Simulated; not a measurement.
# Si2Cr2Pr, PBE: a self-consistent calculation at fixed positions

Program: an electronic-structure code (development build), plane waves with its own PAW datasets. The cell is a known structure type with other elements put in, at an estimated volume. It was generated, and needn't be a real material.

## Input

Lengths are in Å, energies in eV and positions fractional. Keys for the starting density, mixing and convergence are left out.

```yaml
crystal:
  lattice:
    - [4.158381, 0.0, 0.0]
    - [-2.079191, 3.601267, 0.0]
    - [0.0, 0.0, 6.523553]
  atoms:
    - { symbol: Si, position: [0.3333, 0.6667, 0.2599] }
    - { symbol: Si, position: [0.6667, 0.3333, 0.7401] }
    - { symbol: Cr, position: [0.3333, 0.6667, 0.6444] }
    - { symbol: Cr, position: [0.6667, 0.3333, 0.3556] }
    - { symbol: Pr, position: [0.0, 0.0, 0.0] }
kpoints:
  mp_grid: { grid: [5, 5, 3], shift: [0.0, 0.0, 0.5] }
magnetization:
  spin_polarized: false
scf:
  occupations: { method: fermi_dirac }
  lower_state_search: "off"
hamiltonian:
  pseudopotentials: { kind: paw }
  xc: pbe
basis:
  ecutwfc: 420
```

## Result

- Free energy: -14960.8022 eV per cell, -2992.1604 eV per atom (its zero depends on the PAW datasets)
- Energy extrapolated to zero smearing: -14960.5507 eV per cell
- Valence electrons: 49
- k-points at the start of the run: 24
- Spin: not polarised

Electrons near each atom are the smooth valence density's integral over a sphere (radii in Å: Si 1.40, Cr 1.40, Pr 1.40). The spheres may overlap, only waves up to 11 Å⁻¹ are summed, and the values aren't ionic charges.

| Atom | Electrons |
|---|---|
| Si 1 | 3.56 |
| Si 2 | 3.56 |
| Cr 3 | 13.27 |
| Cr 4 | 13.27 |
| Pr 5 | 10.46 |

Long-wave Fourier components of the smooth valence density, as its integral over the cell times exp(-iG·r), in electrons:

| h k l | d, Å | Re | Im |
|---|---|---|---|
| 0 0 1 | 6.524 | -5.41 | 0.00 |
| 0 1 0 | 3.601 | -5.12 | 0.00 |
| 1 0 0 | 3.601 | -5.12 | 0.00 |
| 1 -1 0 | 3.601 | -5.13 | 0.00 |
| 0 0 2 | 3.262 | -1.26 | 0.00 |
| 0 1 1 | 3.153 | 0.89 | 0.00 |
| 0 1 -1 | 3.153 | 22.9 | 0.00 |
| 1 0 1 | 3.153 | 22.9 | 0.00 |
| 1 0 -1 | 3.153 | 0.89 | 0.00 |
| 1 -1 1 | 3.153 | 0.90 | 0.00 |
| 1 -1 -1 | 3.153 | 22.9 | 0.00 |
| 0 1 2 | 2.418 | 19.3 | 0.00 |
| 0 1 -2 | 2.418 | -6.88 | 0.00 |
| 1 0 2 | 2.418 | -6.88 | 0.00 |

This state isn't known to be the ground state.
